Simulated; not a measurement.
# I2B2Cl2, PBE: a self-consistent calculation at fixed positions

Program: an electronic-structure code (development build), plane waves with its own PAW datasets. The cell is a known structure type with other elements put in, then strained and with its atoms displaced. It was generated, and needn't be a real material.

## Input

Lengths are in Å, energies in eV and positions fractional. Keys for the starting density, mixing and convergence are left out.

```yaml
crystal:
  lattice:
    - [4.127606, 0.070767, -0.097923]
    - [0.061331, 3.465889, -0.018362]
    - [-0.194641, -0.042114, 7.738355]
  atoms:
    - { symbol: I, position: [0.003223, 0.537054, 0.121178] }
    - { symbol: I, position: [0.495035, 0.995648, 0.8806] }
    - { symbol: B, position: [0.017468, 0.036896, 0.993899] }
    - { symbol: B, position: [0.477669, 0.509363, 0.028966] }
    - { symbol: Cl, position: [0.993375, 0.044636, 0.3403] }
    - { symbol: Cl, position: [0.467074, 0.483473, 0.654402] }
kpoints:
  mp_grid: { grid: [5, 5, 3], shift: [0.5, 0.0, 0.5] }
magnetization:
  spin_polarized: false
scf:
  occupations: { method: fermi_dirac }
  lower_state_search: "off"
hamiltonian:
  pseudopotentials: { kind: paw }
  xc: pbe
basis:
  ecutwfc: 420
```

## Result

- Free energy: -17484.5227 eV per cell, -2914.0871 eV per atom (its zero depends on the PAW datasets)
- Energy extrapolated to zero smearing: -17484.4691 eV per cell
- Valence electrons: 54
- k-points at the start of the run: 38
- Spin: not polarised

Electrons near each atom are the smooth valence density's integral over a sphere (radii in Å: I 1.40, B 1.15, Cl 1.28). The spheres may overlap, only waves up to 11 Å⁻¹ are summed, and the values aren't ionic charges.

| Atom | Electrons |
|---|---|
| I 1 | 15.85 |
| I 2 | 15.64 |
| B 3 | 3.50 |
| B 4 | 3.39 |
| Cl 5 | 6.39 |
| Cl 6 | 6.36 |

Long-wave Fourier components of the smooth valence density, as its integral over the cell times exp(-iG·r), in electrons:

| h k l | d, Å | Re | Im |
|---|---|---|---|
| 0 0 1 | 7.731 | 20.6 | -0.61 |
| 1 0 0 | 4.122 | 0.10 | -1.93 |
| 0 0 2 | 3.866 | 1.61 | -0.69 |
| 1 0 -1 | 3.713 | -0.93 | 22.4 |
| 1 0 1 | 3.566 | 0.97 | -22.7 |
| 0 1 0 | 3.464 | 0.13 | 0.98 |
| 0 1 -1 | 3.173 | -0.48 | -5.80 |
| 0 1 1 | 3.150 | 1.40 | 10.7 |
| 1 0 -2 | 2.891 | 0.35 | 12.6 |
| 1 0 2 | 2.754 | -0.97 | -12.6 |
| 1 1 0 | 2.698 | -9.76 | 1.63 |
| 1 -1 0 | 2.608 | -9.69 | -0.34 |
| 0 1 -2 | 2.592 | -2.12 | -22.4 |
| 1 1 -1 | 2.579 | -13.8 | 1.16 |

This state isn't known to be the ground state.
